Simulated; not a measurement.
# SnRhMg, PBE: a self-consistent calculation at fixed positions

Program: an electronic-structure code (development build), plane waves with its own PAW datasets. The cell is a known structure type with other elements put in, then strained and with its atoms displaced. It was generated, and needn't be a real material.

## Input

Lengths are in Å, energies in eV and positions fractional. Keys for the starting density, mixing and convergence are left out.

```yaml
crystal:
  lattice:
    - [-0.03365, 3.214492, 3.154474]
    - [3.062411, 0.048638, 3.072187]
    - [3.117415, 3.187208, -0.006366]
  atoms:
    - { symbol: Sn, position: [0.022756, 0.973094, 0.017933] }
    - { symbol: Rh, position: [0.219166, 0.252863, 0.280614] }
    - { symbol: Mg, position: [0.511621, 0.465588, 0.531897] }
kpoints:
  mp_grid: { grid: [5, 5, 5], shift: [0.5, 0.0, 0.5] }
magnetization:
  spin_polarized: false
scf:
  occupations: { method: fermi_dirac }
  lower_state_search: "off"
hamiltonian:
  pseudopotentials: { kind: paw }
  xc: pbe
basis:
  ecutwfc: 420
```

## Result

- Free energy: -14352.1075 eV per cell, -4784.0358 eV per atom (its zero depends on the PAW datasets)
- Energy extrapolated to zero smearing: -14352.0803 eV per cell
- Valence electrons: 41
- k-points at the start of the run: 63
- Spin: not polarised

Electrons near each atom are the smooth valence density's integral over a sphere (radii in Å: Sn 1.40, Rh 1.40, Mg 1.40). The spheres may overlap, only waves up to 11 Å⁻¹ are summed, and the values aren't ionic charges.

| Atom | Electrons |
|---|---|
| Sn 1 | 12.37 |
| Rh 2 | 16.41 |
| Mg 3 | 9.09 |

Long-wave Fourier components of the smooth valence density, as its integral over the cell times exp(-iG·r), in electrons:

| h k l | d, Å | Re | Im |
|---|---|---|---|
| 1 0 0 | 3.673 | 4.14 | -13.0 |
| 0 0 1 | 3.631 | -0.53 | -11.6 |
| 1 1 1 | 3.619 | 1.90 | 11.9 |
| 0 1 0 | 3.546 | 1.45 | -12.2 |
| 1 0 1 | 3.176 | 3.96 | -4.16 |
| 1 1 0 | 3.115 | 4.59 | -0.70 |
| 0 1 1 | 3.106 | 4.72 | 2.92 |
| 2 1 1 | 2.251 | 19.7 | -0.80 |
| 1 0 -1 | 2.232 | 19.3 | 3.52 |
| 1 1 2 | 2.229 | 19.4 | -4.35 |
| 1 -1 0 | 2.212 | 19.0 | -1.95 |
| 0 1 -1 | 2.197 | 18.7 | 5.41 |
| 1 2 1 | 2.168 | 19.2 | 1.17 |
| 2 0 1 | 1.922 | -1.95 | 6.05 |

This state isn't known to be the ground state.
